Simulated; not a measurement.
# Ge2Pb2Au2, HSE06: a self-consistent calculation at fixed positions

Program: an electronic-structure code (development build), plane waves with its own PAW datasets. The cell is a known structure type with other elements put in, at an estimated volume. It was generated, and needn't be a real material.

## Input

Lengths are in Å, energies in eV and positions fractional. Keys for the starting density, mixing and convergence are left out.

```yaml
crystal:
  lattice:
    - [4.585516, 0.0, 0.0]
    - [-2.292758, 3.971177, 0.0]
    - [0.0, 0.0, 7.451843]
  atoms:
    - { symbol: Ge, position: [0.3333, 0.6667, 0.2886] }
    - { symbol: Ge, position: [0.6666, 0.3333, 0.7886] }
    - { symbol: Pb, position: [0.0, 0.0, 0.9941] }
    - { symbol: Pb, position: [0.0, 0.0, 0.4941] }
    - { symbol: Au, position: [0.3333, 0.6667, 0.7] }
    - { symbol: Au, position: [0.6666, 0.3333, 0.2] }
kpoints:
  mp_grid: { grid: [3, 3, 1], shift: [0, 0, 0] }
magnetization:
  spin_polarized: false
scf:
  occupations: { method: fermi_dirac }
hamiltonian:
  pseudopotentials: { kind: paw }
  xc: hse06
basis:
  ecutwfc: 420
```

## Result

The hybrid ran on the mesh above. Its free energy and density were then corrected to a 5×5×3 mesh, by adding the change that a PBE run showed between the two meshes.

- Free energy: -58715.5857 eV per cell, -9785.9310 eV per atom (its zero depends on the PAW datasets)
- Valence electrons: 94
- k-points at the start of the run: 4
- Spin: not polarised

Electrons near each atom are the smooth valence density's integral over a sphere (radii in Å: Ge 1.40, Pb 1.40, Au 1.40). The spheres may overlap, only waves up to 11 Å⁻¹ are summed, and the values aren't ionic charges.

| Atom | Electrons |
|---|---|
| Ge 1 | 12.69 |
| Ge 2 | 12.69 |
| Pb 3 | 11.94 |
| Pb 4 | 11.94 |
| Au 5 | 17.87 |
| Au 6 | 17.87 |

Long-wave Fourier components of the smooth valence density, as its integral over the cell times exp(-iG·r), in electrons:

| h k l | d, Å | Re | Im |
|---|---|---|---|
| 0 1 0 | 3.971 | -6.39 | 0.00 |
| 1 0 0 | 3.971 | -6.40 | -0.01 |
| 1 -1 0 | 3.971 | -6.40 | -0.01 |
| 0 0 2 | 3.726 | -23.2 | -4.77 |
| 0 1 1 | 3.505 | -4.29 | -11.4 |
| 0 1 -1 | 3.505 | 4.29 | -11.4 |
| 1 0 1 | 3.505 | 4.29 | 11.4 |
| 1 0 -1 | 3.505 | -4.29 | 11.4 |
| 1 -1 1 | 3.505 | -4.29 | -11.4 |
| 1 -1 -1 | 3.505 | 4.29 | -11.4 |
| 0 1 2 | 2.717 | 29.9 | 3.02 |
| 0 1 -2 | 2.717 | 29.9 | -3.02 |
| 1 0 2 | 2.717 | 29.9 | 3.02 |
| 1 0 -2 | 2.717 | 29.9 | -3.01 |

This state isn't known to be the ground state.
